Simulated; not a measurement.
# O4Cu4Rb4, PBE +U: a self-consistent calculation at fixed positions

Program: an electronic-structure code (development build), plane waves with its own PAW datasets. The cell is a known structure type with other elements put in, at an estimated volume. It was generated, and needn't be a real material.

## Input

Lengths are in Å, energies in eV and positions fractional. Keys for the starting density, mixing and convergence are left out.

```yaml
crystal:
  lattice:
    - [5.86150731, 0.0, 0.0]
    - [2.93075366, -5.08646498, 0.0]
    - [0.0, 0.0, -10.10734827]
  atoms:
    - { symbol: O, position: [0.8739, 0.2522, 0.375] }
    - { symbol: O, position: [0.8739, 0.2522, 0.875] }
    - { symbol: O, position: [0.1261, 0.7478, 0.125] }
    - { symbol: O, position: [0.1261, 0.7478, 0.625] }
    - { symbol: Cu, position: [0.0, 0.0, 0.0] }
    - { symbol: Cu, position: [0.0, 0.0, 0.5] }
    - { symbol: Cu, position: [0.0, 0.0, 0.25] }
    - { symbol: Cu, position: [0.0, 0.0, 0.75] }
    - { symbol: Rb, position: [0.3285, 0.343, 0.375] }
    - { symbol: Rb, position: [0.3285, 0.343, 0.875] }
    - { symbol: Rb, position: [0.6715, 0.657, 0.125] }
    - { symbol: Rb, position: [0.6715, 0.657, 0.625] }
kpoints:
  mp_grid: { grid: [4, 4, 2], shift: [0.0, 0.5, 0.0] }
magnetization:
  spin_polarized: false
scf:
  occupations: { method: fermi_dirac }
hamiltonian:
  pseudopotentials: { kind: paw }
  xc: pbe
  hubbard:
    projectors: all-electron-ortho-atomic
    sites: [{ species: Cu, l: d, u: 6.21, j: 0.65 }]
basis:
  ecutwfc: 420
```

## Result

- Free energy: -41837.8908 eV per cell, -3486.4909 eV per atom (its zero depends on the PAW datasets)
- Energy extrapolated to zero smearing: -41837.8907 eV per cell
- Valence electrons: 136
- k-points at the start of the run: 12
- Spin: not polarised

Electrons near each atom are the smooth valence density's integral over a sphere (radii in Å: O 0.95, Cu 1.40, Rb 1.40). The spheres may overlap, only waves up to 11 Å⁻¹ are summed, and the values aren't ionic charges.

| Atom | Electrons |
|---|---|
| O 1 | 5.66 |
| O 2 | 5.66 |
| O 3 | 5.66 |
| O 4 | 5.66 |
| Cu 5 | 19.35 |
| Cu 6 | 19.35 |
| Cu 7 | 19.35 |
| Cu 8 | 19.35 |
| Rb 9 | 7.44 |
| Rb 10 | 7.44 |
| Rb 11 | 7.44 |
| Rb 12 | 7.44 |

Eigenvalues of the Hubbard occupation matrices (for one spin):

- Cu 5 3d: 0.87 0.99 1.00 1.00 1.00
- Cu 6 3d: 0.87 0.99 1.00 1.00 1.00
- Cu 7 3d: 0.87 0.99 1.00 1.00 1.00
- Cu 8 3d: 0.87 0.99 1.00 1.00 1.00

Long-wave Fourier components of the smooth valence density, as the integral over the cell of the density times exp(-iG·r), in electrons:

| h k l | d, Å | Re | Im |
|---|---|---|---|
| 0 1 0 | 5.087 | 53.6 | 0.00 |
| 1 0 0 | 5.079 | 72.1 | 0.00 |
| 1 1 0 | 5.079 | 72.1 | 0.00 |
| 0 1 2 | 3.585 | 37.1 | 0.00 |
| 0 1 -2 | 3.585 | -37.1 | 0.00 |
| 1 0 2 | 3.582 | 3.69 | 0.00 |
| 1 0 -2 | 3.582 | -3.69 | 0.00 |
| 1 1 2 | 3.582 | -3.69 | 0.00 |
| 1 1 -2 | 3.582 | 3.69 | 0.00 |
| 1 -1 0 | 2.935 | 60.9 | 0.00 |
| 1 2 0 | 2.935 | 60.9 | 0.00 |
| 2 1 0 | 2.931 | 91.1 | 0.00 |
| 0 2 0 | 2.543 | 32.7 | 0.00 |
| 2 0 0 | 2.539 | 45.8 | 0.00 |

This state isn't known to be the ground state.
